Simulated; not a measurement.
# Na2CuO2, a composed functional: a self-consistent calculation at fixed positions

Program: an electronic-structure code (development build), plane waves with its own PAW datasets. The cell is a known structure type with other elements put in, then strained and with its atoms displaced. It was generated, and needn't be a real material.

## Input

Lengths are in Å, energies in eV and positions fractional. Keys for the starting density, mixing and convergence are left out.

```yaml
crystal:
  lattice:
    - [-0.055613, 3.118274, 0.020306]
    - [4.019915, -0.071131, -0.062939]
    - [2.062876, 1.49026, -5.207366]
  atoms:
    - { symbol: Na, position: [0.285632, 0.806709, 0.427607] }
    - { symbol: Na, position: [0.70654, 0.216453, 0.567137] }
    - { symbol: Cu, position: [0.994539, 0.517272, 0.99266], spin: 1.0 }
    - { symbol: O, position: [0.365738, 0.353193, 0.29159] }
    - { symbol: O, position: [0.630332, 0.643411, 0.713362] }
kpoints:
  mp_grid: { grid: [4, 3, 2], shift: [0, 0, 0] }
magnetization:
  spin_polarized: true
scf:
  occupations: { method: fermi_dirac, width: 0.0892 }
hamiltonian:
  pseudopotentials: { kind: paw }
  xc: { preset: r2scan0, exx: 0.086 }
basis:
  ecutwfc: 500
```

## Result

The hybrid ran on the mesh above. Its free energy and density were then corrected to a 6×5×4 mesh, by adding the change that an r2SCAN run showed between the two meshes.

- Free energy: -10743.9563 eV per cell, -2148.7913 eV per atom (its zero depends on the PAW datasets)
- Valence electrons: 49
- k-points at the start of the run: 14
- Spin: collinear
- Total spin moment of the cell: about 1.0 μB

Electrons near each atom are the smooth valence density's integral over a sphere (radii in Å: Na 1.40, Cu 1.40, O 0.95). The spheres may overlap, only waves up to 11 Å⁻¹ are summed, and the values aren't ionic charges. The spin moments are the program's own, from other spheres that don't overlap.

| Atom | Electrons | Spin moment, μB |
|---|---|---|
| Na 1 | 8.88 | 0.00 |
| Na 2 | 8.89 | 0.00 |
| Cu 3 | 18.19 | 0.63 |
| O 4 | 5.66 | 0.21 |
| O 5 | 5.67 | 0.21 |

Long-wave Fourier components of the smooth valence density, as its integral over the cell times exp(-iG·r), in electrons:

| h k l | d, Å | Re | Im |
|---|---|---|---|
| 0 0 1 | 5.184 | -0.06 | 0.58 |
| 0 1 1 | 3.785 | -19.9 | 0.90 |
| 0 1 0 | 3.707 | -17.9 | 1.32 |
| 1 0 0 | 2.995 | 4.90 | 0.34 |
| 1 0 1 | 2.975 | 6.74 | 1.07 |
| 0 1 2 | 2.661 | -13.1 | 0.35 |
| 0 0 2 | 2.592 | 14.2 | 1.74 |
| 0 1 -1 | 2.581 | -14.0 | 3.00 |
| 1 -1 0 | 2.505 | -17.5 | -3.07 |
| 1 1 1 | 2.421 | -17.5 | 0.80 |
| 1 0 -1 | 2.329 | 26.7 | 0.09 |
| 1 0 2 | 2.301 | 26.3 | 1.86 |
| 1 -1 -1 | 2.282 | -2.96 | -0.37 |
| 1 -1 1 | 2.231 | -4.20 | -1.13 |

This state isn't known to be the ground state.
